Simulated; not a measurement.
# Sn8Sr2, PBE: a self-consistent calculation at fixed positions

Program: an electronic-structure code (development build), plane waves with its own PAW datasets. The cell matches entry 4312755 of the Crystallography Open Database, at 1.005 times its volume per atom.

## Input

Lengths are in Å, energies in eV and positions fractional. Keys for the starting density, mixing and convergence are left out.

```yaml
crystal:
  lattice:
    - [4.625909, 0.0, 0.0]
    - [2.312954, -8.701064, 0.0]
    - [0.0, 0.0, -7.072444]
  atoms:
    - { symbol: Sn, position: [0.19586, 0.60828, 0.95534] }
    - { symbol: Sn, position: [0.80414, 0.39172, 0.45534] }
    - { symbol: Sn, position: [0.80414, 0.39172, 0.04466] }
    - { symbol: Sn, position: [0.19586, 0.60828, 0.54466] }
    - { symbol: Sn, position: [0.5902, 0.8196, 0.75] }
    - { symbol: Sn, position: [0.4098, 0.1804, 0.25] }
    - { symbol: Sn, position: [0.0, 0.0, 0.0] }
    - { symbol: Sn, position: [0.0, 0.0, 0.5] }
    - { symbol: Sr, position: [0.38816, 0.22368, 0.75] }
    - { symbol: Sr, position: [0.61184, 0.77632, 0.25] }
kpoints:
  mp_grid: { grid: [4, 2, 3], shift: [0.0, 0.0, 0.5] }
magnetization:
  spin_polarized: false
scf:
  occupations: { method: fermi_dirac }
  lower_state_search: "off"
hamiltonian:
  pseudopotentials: { kind: paw }
  xc: pbe
basis:
  ecutwfc: 420
```

## Result

- Free energy: -55285.2338 eV per cell, -5528.5234 eV per atom (its zero depends on the PAW datasets)
- Energy extrapolated to zero smearing: -55285.1444 eV per cell
- Valence electrons: 132
- k-points at the start of the run: 12
- Spin: not polarised

Electrons near each atom are the smooth valence density's integral over a sphere (radii in Å: Sn 1.40, Sr 1.40). The spheres may overlap, only waves up to 11 Å⁻¹ are summed, and the values aren't ionic charges.

| Atom | Electrons |
|---|---|
| Sn 1 | 12.24 |
| Sn 2 | 12.24 |
| Sn 3 | 12.24 |
| Sn 4 | 12.24 |
| Sn 5 | 12.17 |
| Sn 6 | 12.17 |
| Sn 7 | 12.16 |
| Sn 8 | 12.16 |
| Sr 9 | 8.07 |
| Sr 10 | 8.07 |

Long-wave Fourier components of the smooth valence density, as its integral over the cell times exp(-iG·r), in electrons:

| h k l | d, Å | Re | Im |
|---|---|---|---|
| 0 1 0 | 8.701 | -0.50 | 0.00 |
| 0 1 1 | 5.488 | -14.2 | 0.00 |
| 0 1 -1 | 5.488 | 14.2 | 0.00 |
| 1 0 0 | 4.471 | 7.38 | 0.00 |
| 1 1 0 | 4.471 | 7.39 | 0.00 |
| 0 2 0 | 4.351 | 4.00 | 0.00 |
| 1 0 1 | 3.779 | 7.19 | 0.00 |
| 1 0 -1 | 3.779 | -7.19 | 0.00 |
| 1 1 1 | 3.779 | -7.18 | 0.00 |
| 1 1 -1 | 3.779 | 7.18 | 0.00 |
| 0 2 1 | 3.706 | -0.56 | 0.00 |
| 0 2 -1 | 3.706 | 0.56 | 0.00 |
| 1 2 0 | 3.617 | -5.17 | 0.00 |
| 1 -1 0 | 3.617 | -5.16 | 0.00 |

This state isn't known to be the ground state.
